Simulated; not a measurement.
# Cr4O8, r2SCAN: a self-consistent calculation at fixed positions

Program: an electronic-structure code (development build), plane waves with its own PAW datasets. The cell is a known structure type with other elements put in, at an estimated volume. It was generated, and needn't be a real material.

## Input

Lengths are in Å, energies in eV and positions fractional. Keys for the starting density, mixing and convergence are left out.

```yaml
crystal:
  lattice:
    - [4.480719, 4.480719, 0.0]
    - [0.0, 4.480719, 3.098868]
    - [4.480719, 0.0, 3.098868]
  atoms:
    - { symbol: Cr, position: [0.0, 0.0, 0.0], spin: 3.0 }
    - { symbol: Cr, position: [0.5, 0.5, 0.5], spin: 3.0 }
    - { symbol: Cr, position: [0.25, 0.25, 0.25], spin: 3.0 }
    - { symbol: Cr, position: [0.75, 0.75, 0.75], spin: 3.0 }
    - { symbol: O, position: [0.3058, 0.0, 0.0] }
    - { symbol: O, position: [0.8058, 0.5, 0.5] }
    - { symbol: O, position: [0.25, 0.5558, 0.9442] }
    - { symbol: O, position: [0.75, 0.0558, 0.4442] }
    - { symbol: O, position: [0.1942, 0.5, 0.5] }
    - { symbol: O, position: [0.6942, 0.0, 0.0] }
    - { symbol: O, position: [0.25, 0.9442, 0.5558] }
    - { symbol: O, position: [0.75, 0.4442, 0.0558] }
kpoints:
  mp_grid: { grid: [4, 4, 4], shift: [0.0, 0.5, 0.5] }
magnetization:
  spin_polarized: true
scf:
  occupations: { method: fermi_dirac }
hamiltonian:
  pseudopotentials: { kind: paw }
  xc: r2scan
basis:
  ecutwfc: 500
```

## Result

- Free energy: -18083.9911 eV per cell, -1506.9993 eV per atom (its zero depends on the PAW datasets)
- Energy extrapolated to zero smearing: -18083.9469 eV per cell
- Valence electrons: 104
- k-points at the start of the run: 11
- Spin: collinear
- Total spin moment of the cell: about 8.0 μB

Electrons near each atom are the smooth valence density's integral over a sphere (radii in Å: Cr 1.40, O 0.95). The spheres may overlap, only waves up to 11 Å⁻¹ are summed, and the values aren't ionic charges. The spin moments are the program's own, from other spheres that don't overlap.

| Atom | Electrons | Spin moment, μB |
|---|---|---|
| Cr 1 | 14.05 | 1.97 |
| Cr 2 | 14.05 | 1.97 |
| Cr 3 | 14.05 | 1.97 |
| Cr 4 | 14.05 | 1.97 |
| O 5 | 5.69 | -0.18 |
| O 6 | 5.69 | -0.18 |
| O 7 | 5.69 | -0.18 |
| O 8 | 5.69 | -0.18 |
| O 9 | 5.69 | -0.18 |
| O 10 | 5.69 | -0.18 |
| O 11 | 5.69 | -0.18 |
| O 12 | 5.69 | -0.18 |

Long-wave Fourier components of the smooth valence density, as its integral over the cell times exp(-iG·r), in electrons:

| h k l | d, Å | Re | Im |
|---|---|---|---|
| 2 1 1 | 3.168 | 42.1 | 0.00 |
| 0 1 -1 | 3.168 | 42.1 | 0.00 |
| 1 0 -1 | 2.549 | 21.8 | 0.00 |
| 1 1 2 | 2.549 | 21.8 | 0.00 |
| 1 2 1 | 2.549 | 21.8 | 0.00 |
| 1 -1 0 | 2.549 | 21.8 | 0.00 |
| 2 0 2 | 2.240 | 8.29 | 0.00 |
| 2 2 0 | 2.240 | 8.29 | 0.00 |
| 0 0 2 | 2.215 | 24.2 | 0.00 |
| 0 2 0 | 2.215 | 24.2 | 0.00 |
| 2 0 0 | 2.215 | -24.2 | 0.00 |
| 2 2 2 | 2.215 | -24.2 | 0.00 |
| 3 2 1 | 2.004 | 14.7 | 0.00 |
| 3 1 2 | 2.004 | 14.7 | 0.00 |

This state isn't known to be the ground state.
